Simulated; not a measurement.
# KErTe2, PBE: a self-consistent calculation at fixed positions

Program: an electronic-structure code (development build), plane waves with its own PAW datasets. The cell is strained, with displaced atoms. It was generated, and needn't be a real material.

## Input

Lengths are in Å, energies in eV and positions fractional. Keys for the starting density, mixing and convergence are left out.

```yaml
crystal:
  lattice:
    - [2.16559, 3.740327, 0.007521]
    - [-2.181692, 3.749624, -0.010152]
    - [0.037789, -2.499434, 7.970538]
  atoms:
    - { symbol: K, position: [0.560908, 0.455666, 0.518774] }
    - { symbol: Er, position: [0.941379, 0.008944, 0.984175] }
    - { symbol: Te, position: [0.267472, 0.25264, 0.827076] }
    - { symbol: Te, position: [0.681014, 0.84084, 0.19982] }
kpoints:
  mp_grid: { grid: [5, 5, 3], shift: [0.5, 0.5, 0.5] }
magnetization:
  spin_polarized: false
scf:
  occupations: { method: fermi_dirac }
  lower_state_search: "off"
hamiltonian:
  pseudopotentials: { kind: paw }
  xc: pbe
basis:
  ecutwfc: 420
```

## Result

- Free energy: -27587.6092 eV per cell, -6896.9023 eV per atom (its zero depends on the PAW datasets)
- Energy extrapolated to zero smearing: -27587.3334 eV per cell
- Valence electrons: 63
- k-points at the start of the run: 38
- Spin: not polarised

Electrons near each atom are the smooth valence density's integral over a sphere (radii in Å: K 1.40, Er 1.40, Te 1.40). The spheres may overlap, only waves up to 11 Å⁻¹ are summed, and the values aren't ionic charges.

| Atom | Electrons |
|---|---|
| K 1 | 7.85 |
| Er 2 | 20.20 |
| Te 3 | 14.38 |
| Te 4 | 14.23 |

Long-wave Fourier components of the smooth valence density, as its integral over the cell times exp(-iG·r), in electrons:

| h k l | d, Å | Re | Im |
|---|---|---|---|
| 0 0 1 | 7.970 | 23.8 | 1.97 |
| 0 0 2 | 3.985 | 6.51 | 4.65 |
| 0 1 0 | 3.717 | 16.5 | -4.34 |
| 1 0 0 | 3.711 | 3.83 | 7.16 |
| 1 1 -1 | 3.700 | 1.26 | 3.83 |
| 0 1 -1 | 3.600 | 4.67 | 3.29 |
| 1 0 -1 | 3.574 | 0.24 | -2.48 |
| 1 1 0 | 3.573 | -0.43 | 7.20 |
| 1 0 1 | 3.188 | 33.6 | 5.44 |
| 0 1 1 | 3.176 | 38.6 | -5.76 |
| 1 1 -2 | 3.175 | 33.9 | 2.94 |
| 0 1 -2 | 2.970 | -6.69 | -4.05 |
| 1 1 1 | 2.947 | 1.39 | 8.40 |
| 1 0 -2 | 2.943 | 0.42 | 0.17 |

This state isn't known to be the ground state.
